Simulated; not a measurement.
# MgYb, PBE: a self-consistent calculation at fixed positions

Program: an electronic-structure code (development build), plane waves with its own PAW datasets. The cell is a known structure type with other elements put in, then strained and with its atoms displaced. It was generated, and needn't be a real material.

## Input

Lengths are in Å, energies in eV and positions fractional. Keys for the starting density, mixing and convergence are left out.

```yaml
crystal:
  lattice:
    - [3.631068, -0.001824, -0.001569]
    - [-0.001824, 3.630149, 0.002199]
    - [-0.001569, 0.002199, 3.630534]
  atoms:
    - { symbol: Mg, position: [0.001197, 0.996314, 0.015378] }
    - { symbol: Yb, position: [0.5265, 0.53361, 0.480146] }
kpoints:
  mp_grid: { grid: [5, 5, 5], shift: [0.5, 0.5, 0.5] }
magnetization:
  spin_polarized: false
scf:
  occupations: { method: fermi_dirac }
  lower_state_search: "off"
hamiltonian:
  pseudopotentials: { kind: paw }
  xc: pbe
basis:
  ecutwfc: 420
```

## Result

- Free energy: -15718.6762 eV per cell, -7859.3381 eV per atom (its zero depends on the PAW datasets)
- Energy extrapolated to zero smearing: -15718.6180 eV per cell
- Valence electrons: 34
- k-points at the start of the run: 63
- Spin: not polarised

Electrons near each atom are the smooth valence density's integral over a sphere (radii in Å: Mg 1.40, Yb 1.40). The spheres may overlap, only waves up to 11 Å⁻¹ are summed, and the values aren't ionic charges.

| Atom | Electrons |
|---|---|
| Mg 1 | 9.06 |
| Yb 2 | 22.12 |

Long-wave Fourier components of the smooth valence density, as its integral over the cell times exp(-iG·r), in electrons:

| h k l | d, Å | Re | Im |
|---|---|---|---|
| 1 0 0 | 3.631 | -10.2 | 2.96 |
| 0 0 1 | 3.631 | -10.3 | -3.01 |
| 0 1 0 | 3.630 | -10.0 | 3.99 |
| 0 1 1 | 2.569 | 21.3 | -1.76 |
| 1 -1 0 | 2.568 | 21.4 | 0.46 |
| 1 0 -1 | 2.568 | 20.8 | -3.68 |
| 1 0 1 | 2.566 | 21.3 | -1.30 |
| 1 1 0 | 2.566 | 20.3 | -5.37 |
| 0 1 -1 | 2.566 | 20.5 | -4.10 |
| 1 -1 -1 | 2.098 | -6.67 | 1.39 |
| 1 1 1 | 2.096 | -6.30 | 2.67 |
| 1 -1 1 | 2.095 | -6.55 | -2.86 |
| 1 1 -1 | 2.095 | -5.17 | 6.70 |
| 2 0 0 | 1.815 | 15.5 | -3.57 |

This state isn't known to be the ground state.
